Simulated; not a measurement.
# Pd2CuO4, LDA with spin-orbit coupling: a self-consistent calculation at fixed positions

Program: an electronic-structure code (development build), plane waves with its own PAW datasets. The cell is a known structure type with other elements put in, at an estimated volume. It was generated, and needn't be a real material.

## Input

Lengths are in Å, energies in eV and positions fractional. Keys for the starting density, mixing and convergence are left out.

```yaml
crystal:
  lattice:
    - [0.0, 3.39430874, 0.0]
    - [3.39430874, 0.0, 0.0]
    - [1.69715437, 1.69715437, -5.56891085]
  atoms:
    - { symbol: Pd, position: [0.3538, 0.3538, 0.2924], spin: 1, spin_axis: [0.27987, 0.27987, -0.91834] }
    - { symbol: Pd, position: [0.6462, 0.6462, 0.7076], spin: 1, spin_axis: [0.27987, 0.27987, -0.91834] }
    - { symbol: Cu, position: [0.0, 0.0, 0.0], spin: 1, spin_axis: [0.27987, 0.27987, -0.91834] }
    - { symbol: O, position: [0.5, 0.0, 0.0] }
    - { symbol: O, position: [0.0, 0.5, 0.0] }
    - { symbol: O, position: [0.163, 0.163, 0.674] }
    - { symbol: O, position: [0.837, 0.837, 0.326] }
kpoints:
  mp_grid: { grid: [6, 6, 3], shift: [0.0, 0.0, 0.0] }
magnetization:
  noncollinear: true
  spin_orbit: true
scf:
  occupations: { method: fermi_dirac }
hamiltonian:
  pseudopotentials: { kind: paw_fr }
  xc: lda
basis:
  ecutwfc: 420
```

## Result

- Free energy: -22456.9963 eV per cell, -3208.1423 eV per atom (its zero depends on the PAW datasets)
- Energy extrapolated to zero smearing: -22456.8474 eV per cell
- Valence electrons: 79
- k-points at the start of the run: 34
- Spin: spinor wavefunctions
- Total spin moment of the cell: about (0.0, 0.0, -0.8) μB

Electrons near each atom are the smooth valence density's integral over a sphere (radii in Å: Pd 1.40, Cu 1.40, O 0.95). The spheres may overlap, only waves up to 11 Å⁻¹ are summed, and the values aren't ionic charges. The spin moments are the program's own, under a smooth weight round each atom that overlaps its neighbours', so an atom can show some of a neighbour's spin and they needn't add up to the total.

| Atom | Electrons | Spin moment (x, y, z), μB |
|---|---|---|
| Pd 1 | 17.07 | 0.01, 0.01, -0.19 |
| Pd 2 | 17.07 | 0.01, 0.01, -0.19 |
| Cu 3 | 22.53 | 0.00, 0.00, -0.07 |
| O 4 | 5.86 | 0.01, 0.01, -0.13 |
| O 5 | 5.86 | 0.01, 0.01, -0.13 |
| O 6 | 5.56 | 0.00, 0.00, -0.06 |
| O 7 | 5.56 | 0.00, 0.00, -0.06 |

Long-wave Fourier components of the smooth valence density, as its integral over the cell times exp(-iG·r), in electrons:

| h k l | d, Å | Re | Im |
|---|---|---|---|
| 0 0 1 | 5.569 | 15.0 | 0.00 |
| 0 1 0 | 3.247 | 4.75 | 0.00 |
| 0 1 1 | 3.247 | 4.75 | 0.00 |
| 1 0 0 | 3.247 | 4.75 | 0.00 |
| 1 0 1 | 3.247 | 4.75 | 0.00 |
| 0 0 2 | 2.784 | -1.33 | 0.00 |
| 0 1 2 | 2.505 | 23.7 | 0.00 |
| 0 1 -1 | 2.505 | 23.7 | 0.00 |
| 1 0 2 | 2.505 | 23.7 | 0.00 |
| 1 0 -1 | 2.505 | 23.7 | 0.00 |
| 1 1 1 | 2.400 | 31.4 | 0.00 |
| 1 -1 0 | 2.400 | 31.4 | 0.00 |
| 1 1 0 | 2.204 | -2.19 | 0.00 |
| 1 1 2 | 2.204 | -2.19 | 0.00 |

This state isn't known to be the ground state.
